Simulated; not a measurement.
# Pb4Pd2, PBEsol: a self-consistent calculation at fixed positions

Program: an electronic-structure code (development build), plane waves with its own PAW datasets. The cell is strained, with displaced atoms. It was generated, and needn't be a real material.

## Input

Lengths are in Å, energies in eV and positions fractional. Keys for the starting density, mixing and convergence are left out.

```yaml
crystal:
  lattice:
    - [-3.497449, 3.502526, 2.964709]
    - [3.518717, -3.451841, 2.930168]
    - [3.473693, 3.428085, -2.905196]
  atoms:
    - { symbol: Pb, position: [0.732078, 0.176334, 0.82068] }
    - { symbol: Pb, position: [0.172192, 0.329367, 0.475363] }
    - { symbol: Pb, position: [0.286896, 0.812993, 0.14692] }
    - { symbol: Pb, position: [0.824123, 0.687251, 0.475896] }
    - { symbol: Pd, position: [0.287216, 0.250246, 0.058592], spin: 1, spin_axis: [-0.69482, -0.50471, -0.51234] }
    - { symbol: Pd, position: [0.755041, 0.780093, 0.045986], spin: 1, spin_axis: [0.70667, 0.45178, 0.54453] }
kpoints:
  mp_grid: { grid: [4, 4, 4], shift: [0.0, 0.5, 0.5] }
magnetization:
  noncollinear: true
  spin_orbit: false
scf:
  occupations: { method: fermi_dirac }
hamiltonian:
  pseudopotentials: { kind: paw }
  xc: pbesol
basis:
  ecutwfc: 420
```

## Result

- Free energy: -60833.3662 eV per cell, -10138.8944 eV per atom (its zero depends on the PAW datasets)
- Energy extrapolated to zero smearing: -60833.3081 eV per cell
- Valence electrons: 92
- k-points at the start of the run: 32
- Spin: spinor wavefunctions, with every site's spin moment under 0.01 μB

Electrons near each atom are the smooth valence density's integral over a sphere (radii in Å: Pb 1.40, Pd 1.40). The spheres may overlap, only waves up to 11 Å⁻¹ are summed, and the values aren't ionic charges.

| Atom | Electrons |
|---|---|
| Pb 1 | 12.01 |
| Pb 2 | 12.08 |
| Pb 3 | 12.07 |
| Pb 4 | 12.10 |
| Pd 5 | 17.38 |
| Pd 6 | 17.35 |

Long-wave Fourier components of the smooth valence density, as the integral over the cell of the density times exp(-iG·r), in electrons:

| h k l | d, Å | Re | Im |
|---|---|---|---|
| 1 -1 0 | 4.939 | 22.0 | 1.64 |
| 0 0 1 | 4.905 | 18.5 | -11.9 |
| 1 0 0 | 4.528 | 2.98 | 0.71 |
| 0 1 0 | 4.523 | 2.43 | 0.50 |
| 1 0 -1 | 4.490 | 4.15 | -1.52 |
| 0 1 -1 | 4.452 | 1.05 | -0.10 |
| 1 -1 -1 | 3.496 | 9.40 | 9.28 |
| 1 -1 1 | 3.465 | 1.15 | -11.3 |
| 1 1 -1 | 2.947 | 4.71 | -6.84 |
| 0 1 1 | 2.769 | 20.3 | 1.90 |
| 2 -1 0 | 2.767 | 6.08 | 2.26 |
| 2 -1 -1 | 2.766 | -30.6 | 3.22 |
| 1 -2 0 | 2.763 | -15.6 | -0.11 |
| 1 0 1 | 2.762 | -21.5 | -0.19 |

This state isn't known to be the ground state.
